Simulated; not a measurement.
# Cu2Si2Sr, a composed functional: a self-consistent calculation at fixed positions

Program: an electronic-structure code (development build), plane waves with its own PAW datasets. The cell is strained, with displaced atoms. It was generated, and needn't be a real material.

## Input

Lengths are in Å, energies in eV and positions fractional. Keys for the starting density, mixing and convergence are left out.

```yaml
crystal:
  lattice:
    - [-0.03455, 4.120051, -0.018362]
    - [4.19834, -0.03455, -0.015166]
    - [2.09995, 2.064611, -4.957244]
  atoms:
    - { symbol: Cu, position: [0.707213, 0.21913, 0.500244], spin: 1.0 }
    - { symbol: Cu, position: [0.317235, 0.751882, 0.488892], spin: 1.0 }
    - { symbol: Si, position: [0.3588, 0.373315, 0.250834], spin: 0.0 }
    - { symbol: Si, position: [0.598536, 0.595638, 0.764132], spin: 0.0 }
    - { symbol: Sr, position: [0.990595, 0.951447, 0.956144], spin: 0.0 }
kpoints:
  mp_grid: { grid: [3, 3, 2], shift: [0, 0, 0] }
magnetization:
  spin_polarized: true
scf:
  occupations: { method: gaussian, width: 0.0151 }
hamiltonian:
  pseudopotentials: { kind: paw }
  xc:
    exchange: pbe
    correlation: pbe
    exx: { coeff: 0.486, omega: 0.149 }
basis:
  ecutwfc: 420
```

## Result

The hybrid ran on the mesh above. Its free energy and density were then corrected to a 5×5×4 mesh, by adding the change that a PBE run showed between the two meshes.

- Free energy: -18070.6009 eV per cell, -3614.1202 eV per atom (its zero depends on the PAW datasets)
- Valence electrons: 56
- k-points at the start of the run: 10
- Spin: collinear
- Total spin moment of the cell: about 0.0 μB

Electrons near each atom are the smooth valence density's integral over a sphere (radii in Å: Cu 1.40, Si 1.40, Sr 1.40). The spheres may overlap, only waves up to 11 Å⁻¹ are summed, and the values aren't ionic charges. The spin moments are the program's own, from other spheres that don't overlap.

| Atom | Electrons | Spin moment, μB |
|---|---|---|
| Cu 1 | 18.85 | 0.00 |
| Cu 2 | 18.88 | 0.01 |
| Si 3 | 3.49 | 0.01 |
| Si 4 | 3.56 | 0.01 |
| Sr 5 | 8.19 | 0.01 |

Long-wave Fourier components of the smooth valence density, as its integral over the cell times exp(-iG·r), in electrons:

| h k l | d, Å | Re | Im |
|---|---|---|---|
| 0 0 1 | 4.940 | -27.0 | 0.80 |
| 0 1 1 | 3.874 | 0.31 | 2.92 |
| 0 1 0 | 3.853 | 6.16 | 1.83 |
| 1 0 1 | 3.814 | 12.8 | 1.29 |
| 1 0 0 | 3.790 | -7.57 | 0.84 |
| 1 -1 0 | 2.965 | -21.5 | 3.73 |
| 1 1 1 | 2.916 | -21.0 | 1.70 |
| 0 1 2 | 2.600 | 4.23 | 3.00 |
| 1 0 2 | 2.584 | -3.52 | 2.27 |
| 0 1 -1 | 2.582 | 0.72 | 0.00 |
| 1 0 -1 | 2.561 | 14.4 | -1.75 |
| 1 -1 1 | 2.544 | 29.9 | -3.41 |
| 1 -1 -1 | 2.541 | 28.6 | -7.02 |
| 1 1 2 | 2.524 | 27.0 | 4.90 |

This state isn't known to be the ground state.
